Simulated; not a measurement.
# Co2Nb2O8, PBE: a self-consistent calculation at fixed positions

Program: an electronic-structure code (development build), plane waves with its own PAW datasets. The cell is strained, with displaced atoms. It was generated, and needn't be a real material.

## Input

Lengths are in Å, energies in eV and positions fractional. Keys for the starting density, mixing and convergence are left out.

```yaml
crystal:
  lattice:
    - [0.017851, 3.883428, -0.136796]
    - [6.202979, -1.912837, -0.015157]
    - [2.10241, 0.235867, -6.420571]
  atoms:
    - { symbol: Co, position: [0.194872, 0.395406, 0.198796] }
    - { symbol: Co, position: [0.802348, 0.609795, 0.803739] }
    - { symbol: Nb, position: [0.098775, 0.205266, 0.766464] }
    - { symbol: Nb, position: [0.902675, 0.792996, 0.23091] }
    - { symbol: O, position: [0.261528, 0.526096, 0.859131] }
    - { symbol: O, position: [0.740169, 0.475686, 0.141013] }
    - { symbol: O, position: [0.348402, 0.715772, 0.204705] }
    - { symbol: O, position: [0.638664, 0.283338, 0.797103] }
    - { symbol: O, position: [0.055532, 0.117781, 0.132079] }
    - { symbol: O, position: [0.950544, 0.887323, 0.863441] }
    - { symbol: O, position: [0.142439, 0.276621, 0.483067] }
    - { symbol: O, position: [0.870523, 0.730691, 0.509778] }
kpoints:
  mp_grid: { grid: [5, 3, 3], shift: [0.5, 0.5, 0.0] }
magnetization:
  spin_polarized: false
scf:
  occupations: { method: fermi_dirac }
  lower_state_search: "off"
hamiltonian:
  pseudopotentials: { kind: paw }
  xc: pbe
basis:
  ecutwfc: 420
```

## Result

- Free energy: -23898.9577 eV per cell, -1991.5798 eV per atom (its zero depends on the PAW datasets)
- Energy extrapolated to zero smearing: -23898.9295 eV per cell
- Valence electrons: 108
- k-points at the start of the run: 23
- Spin: not polarised

Electrons near each atom are the smooth valence density's integral over a sphere (radii in Å: Co 1.39, Nb 1.40, O 0.95). The spheres may overlap, only waves up to 11 Å⁻¹ are summed, and the values aren't ionic charges.

| Atom | Electrons |
|---|---|
| Co 1 | 17.25 |
| Co 2 | 17.13 |
| Nb 3 | 12.01 |
| Nb 4 | 12.05 |
| O 5 | 5.58 |
| O 6 | 5.59 |
| O 7 | 5.75 |
| O 8 | 5.73 |
| O 9 | 5.72 |
| O 10 | 5.75 |
| O 11 | 5.74 |
| O 12 | 5.73 |

Long-wave Fourier components of the smooth valence density, as its integral over the cell times exp(-iG·r), in electrons:

| h k l | d, Å | Re | Im |
|---|---|---|---|
| 0 0 1 | 6.380 | 19.1 | -0.23 |
| 0 1 0 | 5.877 | -24.9 | 0.37 |
| 0 1 1 | 5.253 | -3.59 | 0.89 |
| 0 1 -1 | 3.758 | -8.59 | -0.49 |
| 1 -1 0 | 3.696 | 29.7 | -0.29 |
| 1 0 0 | 3.666 | 31.1 | -0.68 |
| 1 0 1 | 3.437 | -15.9 | -0.24 |
| 0 1 2 | 3.285 | 5.58 | -0.36 |
| 1 -1 -1 | 3.248 | -15.6 | -1.02 |
| 0 0 2 | 3.190 | -35.3 | 0.57 |
| 1 -1 1 | 3.151 | 18.2 | 0.68 |
| 0 2 1 | 3.074 | 35.2 | -1.11 |
| 1 0 -1 | 2.971 | 18.7 | 0.85 |
| 0 2 0 | 2.938 | -12.8 | -0.10 |

This state isn't known to be the ground state.
